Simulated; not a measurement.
# Li4Ir4B4, a composed functional: a self-consistent calculation at fixed positions

Program: an electronic-structure code (development build), plane waves with its own PAW datasets. The cell is strained, with displaced atoms. It was generated, and needn't be a real material.

## Input

Lengths are in Å, energies in eV and positions fractional. Keys for the starting density, mixing and convergence are left out.

```yaml
crystal:
  lattice:
    - [-0.015368, 4.754202, 3.175038]
    - [0.008646, -4.748897, 3.167098]
    - [5.421943, -0.01638, -3.176819]
  atoms:
    - { symbol: Li, position: [0.550224, 0.530687, 0.00335] }
    - { symbol: Li, position: [0.959896, 0.491536, 0.485117] }
    - { symbol: Li, position: [0.986043, 0.511294, 0.97686] }
    - { symbol: Li, position: [0.046096, 0.017562, 0.526656] }
    - { symbol: Ir, position: [0.534204, 0.302184, 0.537133] }
    - { symbol: Ir, position: [0.207315, 0.958303, 0.96058] }
    - { symbol: Ir, position: [0.492738, 0.739965, 0.499551] }
    - { symbol: Ir, position: [0.771074, 0.001949, 0.02082] }
    - { symbol: B, position: [0.193861, 0.26077, 0.235873] }
    - { symbol: B, position: [0.560706, 0.973378, 0.279644] }
    - { symbol: B, position: [0.81414, 0.728756, 0.779062] }
    - { symbol: B, position: [0.470196, 0.040768, 0.775439] }
kpoints:
  mp_grid: { grid: [4, 4, 4], shift: [0.0, 0.5, 0.0] }
magnetization:
  spin_polarized: false
scf:
  occupations: { method: fermi_dirac }
  lower_state_search: "off"
hamiltonian:
  pseudopotentials: { kind: paw }
  xc:
    exchange: { pbe: { weight: 1.0, kappa: 1.269, mu: 0.1119 } }
    correlation: { pbe: { weight: 1.0, beta: 0.0376 } }
basis:
  ecutwfc: 420
```

## Result

- Free energy: -48588.7390 eV per cell, -4049.0616 eV per atom (its zero depends on the PAW datasets)
- Energy extrapolated to zero smearing: -48588.7027 eV per cell
- Valence electrons: 92
- k-points at the start of the run: 32
- Spin: not polarised

Electrons near each atom are the smooth valence density's integral over a sphere (radii in Å: Li 1.40, Ir 1.40, B 1.15). The spheres may overlap, only waves up to 11 Å⁻¹ are summed, and the values aren't ionic charges.

| Atom | Electrons |
|---|---|
| Li 1 | 2.83 |
| Li 2 | 2.88 |
| Li 3 | 2.94 |
| Li 4 | 2.77 |
| Ir 5 | 16.21 |
| Ir 6 | 16.40 |
| Ir 7 | 16.12 |
| Ir 8 | 16.42 |
| B 9 | 3.02 |
| B 10 | 2.74 |
| B 11 | 3.67 |
| B 12 | 2.98 |

Long-wave Fourier components of the smooth valence density, as its integral over the cell times exp(-iG·r), in electrons:

| h k l | d, Å | Re | Im |
|---|---|---|---|
| 0 0 1 | 5.418 | 0.38 | 5.42 |
| 1 0 -1 | 4.755 | 26.1 | 1.27 |
| 1 -1 0 | 4.752 | 3.55 | -1.60 |
| 0 1 0 | 4.742 | 20.6 | 4.12 |
| 0 1 -1 | 4.738 | 27.9 | 2.68 |
| 1 0 0 | 4.738 | -19.4 | 3.86 |
| 1 -1 -1 | 3.582 | -10.1 | -0.54 |
| 1 -1 1 | 3.564 | 11.0 | -0.23 |
| 1 1 -1 | 3.171 | -1.17 | 1.16 |
| 1 0 -2 | 2.988 | -17.0 | -1.74 |
| 0 1 1 | 2.981 | 18.4 | 2.93 |
| 0 1 -2 | 2.978 | 14.8 | 1.15 |
| 1 0 1 | 2.975 | 21.2 | -1.61 |
| 2 -1 -1 | 2.747 | -17.4 | 2.50 |

This state isn't known to be the ground state.
